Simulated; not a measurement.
# Cl8Pa2, RPBE: a self-consistent calculation at fixed positions

Program: an electronic-structure code (development build), plane waves with its own PAW datasets. The cell is a known structure type with other elements put in, at an estimated volume, with no exact symmetry. It was generated, and needn't be a real material.

## Input

Lengths are in Å, energies in eV and positions fractional. Keys for the starting density, mixing and convergence are left out.

```yaml
crystal:
  lattice:
    - [-4.21638321, 4.21214356, 3.86226157]
    - [4.04373477, -4.16747484, 3.6212645]
    - [4.29923163, 4.25032226, -3.81272584]
  atoms:
    - { symbol: Cl, position: [0.346386, 0.814718, 0.543842] }
    - { symbol: Cl, position: [0.776375, 0.722458, 0.436014] }
    - { symbol: Cl, position: [0.790761, 0.835592, 0.98181] }
    - { symbol: Cl, position: [0.809381, 0.359755, 0.069004] }
    - { symbol: Cl, position: [0.641391, 0.19959, 0.456662] }
    - { symbol: Cl, position: [0.190404, 0.671364, 0.954805] }
    - { symbol: Cl, position: [0.27478, 0.199773, 0.077715] }
    - { symbol: Cl, position: [0.212498, 0.268098, 0.589774] }
    - { symbol: Pa, position: [0.096635, 0.850956, 0.245849] }
    - { symbol: Pa, position: [0.858396, 0.103766, 0.746799] }
kpoints:
  mp_grid: { grid: [3, 4, 3], shift: [0.5, 0.0, 0.0] }
magnetization:
  spin_polarized: false
scf:
  occupations: { method: gaussian, width: 0.0668 }
  lower_state_search: "off"
hamiltonian:
  pseudopotentials: { kind: paw }
  xc: rpbe
basis:
  ecutwfc: 420
```

## Result

- Free energy: -36015.3520 eV per cell, -3601.5352 eV per atom (its zero depends on the PAW datasets)
- Energy extrapolated to zero smearing: -36015.3126 eV per cell
- Valence electrons: 82
- k-points at the start of the run: 19
- Spin: not polarised

Electrons near each atom are the smooth valence density's integral over a sphere (radii in Å: Cl 1.28, Pa 1.40). The spheres may overlap, only waves up to 11 Å⁻¹ are summed, and the values aren't ionic charges.

| Atom | Electrons |
|---|---|
| Cl 1 | 6.34 |
| Cl 2 | 6.29 |
| Cl 3 | 6.42 |
| Cl 4 | 6.31 |
| Cl 5 | 6.27 |
| Cl 6 | 6.30 |
| Cl 7 | 6.24 |
| Cl 8 | 6.24 |
| Pa 9 | 9.86 |
| Pa 10 | 9.66 |

Long-wave Fourier components of the smooth valence density, as its integral over the cell times exp(-iG·r), in electrons:

| h k l | d, Å | Re | Im |
|---|---|---|---|
| 0 0 1 | 5.998 | 0.34 | -2.12 |
| 1 -1 0 | 5.879 | -0.18 | -3.11 |
| 1 0 -1 | 5.698 | 13.7 | 0.67 |
| 1 0 0 | 5.638 | 13.6 | 1.46 |
| 0 1 -1 | 5.568 | -12.8 | -1.24 |
| 0 1 0 | 5.442 | 13.3 | 1.55 |
| 1 -1 1 | 4.230 | -18.4 | -1.38 |
| 1 -1 -1 | 4.168 | 19.2 | -0.72 |
| 1 1 -1 | 3.739 | 1.46 | 1.63 |
| 1 0 -2 | 3.416 | 0.56 | 1.12 |
| 0 1 -2 | 3.404 | 4.19 | 2.32 |
| 2 -1 0 | 3.390 | -0.50 | 0.45 |
| 2 -1 -1 | 3.386 | -1.98 | -0.19 |
| 1 0 1 | 3.377 | 4.69 | -0.88 |

This state isn't known to be the ground state.
